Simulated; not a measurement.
# O8S2Li2K, r2SCAN: a self-consistent calculation at fixed positions

Program: an electronic-structure code (development build), plane waves with its own PAW datasets. The cell is a crystal's, with a point defect. It was generated, and needn't be a real material.

## Input

Lengths are in Å, energies in eV and positions fractional. Keys for the starting density, mixing and convergence are left out.

```yaml
crystal:
  lattice:
    - [5.198223, -0.061911, 0.017281]
    - [-2.652729, 4.314739, 0.039212]
    - [0.029017, 0.092778, 8.694268]
  atoms:
    - { symbol: O, position: [0.593948, 0.935508, 0.957091] }
    - { symbol: O, position: [0.664402, 0.605261, 0.457499] }
    - { symbol: O, position: [0.056834, 0.658843, 0.954536] }
    - { symbol: O, position: [0.395631, 0.055342, 0.455606] }
    - { symbol: O, position: [0.353302, 0.40728, 0.948262] }
    - { symbol: O, position: [0.935937, 0.346185, 0.457189] }
    - { symbol: S, position: [0.334989, 0.667505, 0.895923] }
    - { symbol: S, position: [0.672423, 0.341722, 0.399529] }
    - { symbol: Li, position: [0.341848, 0.673549, 0.510236] }
    - { symbol: Li, position: [0.669135, 0.346629, 0.010229] }
    - { symbol: K, position: [0.999257, 0.006334, 0.189842] }
    - { symbol: O, position: [0.340598, 0.666178, 0.728049] }
    - { symbol: O, position: [0.666916, 0.334114, 0.234947] }
kpoints:
  mp_grid: { grid: [4, 4, 2], shift: [0.5, 0.5, 0.5] }
magnetization:
  spin_polarized: false
scf:
  occupations: { method: fermi_dirac }
  lower_state_search: "off"
hamiltonian:
  pseudopotentials: { kind: paw }
  xc: r2scan
basis:
  ecutwfc: 500
```

## Result

- Free energy: -8314.6156 eV per cell, -639.5858 eV per atom (its zero depends on the PAW datasets)
- Energy extrapolated to zero smearing: -8314.4770 eV per cell
- Valence electrons: 75
- k-points at the start of the run: 16
- Spin: not polarised

Electrons near each atom are the smooth valence density's integral over a sphere (radii in Å: O 0.95, S 1.32, Li 1.40, K 1.40). The spheres may overlap, only waves up to 11 Å⁻¹ are summed, and the values aren't ionic charges.

| Atom | Electrons |
|---|---|
| O 1 | 6.04 |
| O 2 | 5.98 |
| O 3 | 5.91 |
| O 4 | 5.96 |
| O 5 | 6.01 |
| O 6 | 5.98 |
| S 7 | 10.60 |
| S 8 | 10.74 |
| Li 9 | 3.82 |
| Li 10 | 3.81 |
| K 11 | 7.82 |
| O 12 | 5.93 |
| O 13 | 6.05 |

Long-wave Fourier components of the smooth valence density, as its integral over the cell times exp(-iG·r), in electrons:

| h k l | d, Å | Re | Im |
|---|---|---|---|
| 0 0 1 | 8.693 | 2.51 | -7.02 |
| 1 -1 0 | 4.492 | -8.66 | -0.28 |
| 1 0 0 | 4.395 | -9.34 | 0.67 |
| 0 0 2 | 4.346 | 18.3 | 16.3 |
| 0 1 0 | 4.282 | -9.28 | 0.65 |
| 1 -1 -1 | 3.999 | 16.8 | 11.3 |
| 1 -1 1 | 3.982 | -11.6 | 0.78 |
| 1 0 1 | 3.950 | 16.1 | -12.1 |
| 1 0 -1 | 3.896 | -12.3 | 0.33 |
| 0 1 1 | 3.875 | -11.9 | -0.18 |
| 0 1 -1 | 3.808 | 16.1 | 11.5 |
| 1 -1 -2 | 3.132 | -6.20 | 5.69 |
| 1 0 2 | 3.118 | -5.08 | -6.33 |
| 1 -1 2 | 3.115 | -4.76 | -6.94 |

This state isn't known to be the ground state.
